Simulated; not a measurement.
# Au3Sm3In3, r2SCAN: a self-consistent calculation at fixed positions

Program: an electronic-structure code (development build), plane waves with its own PAW datasets. The cell is a known structure type with other elements put in, then strained and with its atoms displaced. It was generated, and needn't be a real material.

## Input

Lengths are in Å, energies in eV and positions fractional. Keys for the starting density, mixing and convergence are left out.

```yaml
crystal:
  lattice:
    - [7.659318, -0.077392, 0.107855]
    - [-3.896682, 6.451851, 0.078658]
    - [0.05876, 0.083408, 4.340169]
  atoms:
    - { symbol: Au, position: [0.34193, 0.674846, 0.946938] }
    - { symbol: Au, position: [0.637939, 0.362283, 0.013806] }
    - { symbol: Au, position: [0.992083, 0.987464, 0.456323] }
    - { symbol: Sm, position: [0.609121, 0.993537, 0.488086] }
    - { symbol: Sm, position: [0.417898, 0.439352, 0.497195] }
    - { symbol: Sm, position: [0.001106, 0.547241, 0.459702] }
    - { symbol: In, position: [0.211704, 0.00264, 0.03633] }
    - { symbol: In, position: [0.779968, 0.769748, 0.008405] }
    - { symbol: In, position: [0.987322, 0.243331, 0.950919] }
kpoints:
  mp_grid: { grid: [3, 3, 4], shift: [0.5, 0.0, 0.5] }
magnetization:
  spin_polarized: false
scf:
  occupations: { method: fermi_dirac }
  lower_state_search: standard
hamiltonian:
  pseudopotentials: { kind: paw }
  xc: r2scan
basis:
  ecutwfc: 500
```

## Result

- Free energy: -81090.8088 eV per cell, -9010.0899 eV per atom (its zero depends on the PAW datasets)
- Energy extrapolated to zero smearing: -81090.5598 eV per cell
- Valence electrons: 144
- k-points at the start of the run: 18
- Spin: not polarised

Electrons near each atom are the smooth valence density's integral over a sphere (radii in Å: Au 1.40, Sm 1.40, In 1.40). The spheres may overlap, only waves up to 11 Å⁻¹ are summed, and the values aren't ionic charges.

| Atom | Electrons |
|---|---|
| Au 1 | 17.97 |
| Au 2 | 17.96 |
| Au 3 | 18.17 |
| Sm 4 | 13.70 |
| Sm 5 | 13.72 |
| Sm 6 | 13.70 |
| In 7 | 11.67 |
| In 8 | 11.72 |
| In 9 | 11.61 |

Long-wave Fourier components of the smooth valence density, as its integral over the cell times exp(-iG·r), in electrons:

| h k l | d, Å | Re | Im |
|---|---|---|---|
| 1 -1 0 | 6.635 | 9.90 | 4.14 |
| 1 0 0 | 6.512 | 4.06 | 2.41 |
| 0 1 0 | 6.408 | -0.66 | 2.73 |
| 0 0 1 | 4.336 | 9.29 | -4.11 |
| 2 -1 0 | 3.828 | 16.2 | 0.46 |
| 1 -2 0 | 3.765 | 24.5 | 4.37 |
| 1 1 0 | 3.697 | 23.9 | 2.88 |
| 1 0 1 | 3.686 | -6.50 | -6.54 |
| 0 1 1 | 3.660 | -9.75 | -4.26 |
| 1 -1 1 | 3.636 | -14.1 | -11.6 |
| 1 -1 -1 | 3.624 | 5.88 | -3.66 |
| 1 0 -1 | 3.537 | -13.3 | 3.56 |
| 0 1 -1 | 3.526 | -8.06 | 5.69 |
| 2 -2 0 | 3.318 | 5.08 | -15.2 |

This state isn't known to be the ground state.
